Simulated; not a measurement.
# CaTl3, a composed functional with spin-orbit coupling: a self-consistent calculation at fixed positions

Program: an electronic-structure code (development build), plane waves with its own PAW datasets. The cell is strained, with displaced atoms. It was generated, and needn't be a real material.

## Input

Lengths are in Å, energies in eV and positions fractional. Keys for the starting density, mixing and convergence are left out.

```yaml
crystal:
  lattice:
    - [4.972978, -0.133335, 0.11714]
    - [-0.133335, 4.987494, 0.053502]
    - [0.11714, 0.053502, 4.87153]
  atoms:
    - { symbol: Ca, position: [0.026156, 0.024842, 0.983811] }
    - { symbol: Tl, position: [0.012358, 0.512697, 0.489831] }
    - { symbol: Tl, position: [0.511521, 0.993257, 0.543117] }
    - { symbol: Tl, position: [0.509768, 0.493382, 0.000572] }
kpoints:
  mp_grid: { grid: [2, 2, 2], shift: [0, 0, 0] }
magnetization:
  noncollinear: true
  spin_orbit: true
scf:
  occupations: { method: cold, width: 0.162 }
hamiltonian:
  pseudopotentials: { kind: paw_fr }
  xc:
    exchange: hjs_pbesol
    correlation: pbesol
    exx: { coeff: 0.161, omega: 0.227 }
basis:
  ecutwfc: 420
```

## Result

The hybrid ran on the mesh above. Its free energy and density were then corrected to a 4×4×4 mesh, by adding the change that a PBEsol run showed between the two meshes.

- Free energy: -35820.8217 eV per cell, -8955.2054 eV per atom (its zero depends on the PAW datasets)
- Valence electrons: 49
- k-points at the start of the run: 8
- Spin: spinor wavefunctions, with every site's spin moment under 0.01 μB

Electrons near each atom are the smooth valence density's integral over a sphere (radii in Å: Ca 1.40, Tl 1.40). The spheres may overlap, only waves up to 11 Å⁻¹ are summed, and the values aren't ionic charges.

| Atom | Electrons |
|---|---|
| Ca 1 | 8.33 |
| Tl 2 | 11.28 |
| Tl 3 | 11.29 |
| Tl 4 | 11.28 |

Long-wave Fourier components of the smooth valence density, as its integral over the cell times exp(-iG·r), in electrons:

| h k l | d, Å | Re | Im |
|---|---|---|---|
| 0 1 0 | 4.981 | -2.56 | -0.38 |
| 1 0 0 | 4.963 | -2.60 | -0.69 |
| 0 0 1 | 4.866 | -2.13 | 2.77 |
| 1 -1 0 | 3.615 | -1.91 | 0.02 |
| 1 0 1 | 3.562 | -2.36 | -2.49 |
| 0 1 1 | 3.523 | -1.65 | 1.07 |
| 0 1 -1 | 3.441 | -1.71 | -5.51 |
| 1 1 0 | 3.424 | -2.04 | -0.61 |
| 1 0 -1 | 3.394 | -2.08 | 1.49 |
| 1 -1 1 | 2.928 | 25.0 | -2.30 |
| 1 -1 -1 | 2.877 | 24.9 | -0.62 |
| 1 1 1 | 2.868 | 24.5 | -3.86 |
| 1 1 -1 | 2.737 | 22.9 | -2.06 |
| 0 2 0 | 2.490 | 20.7 | -1.39 |

This state isn't known to be the ground state.
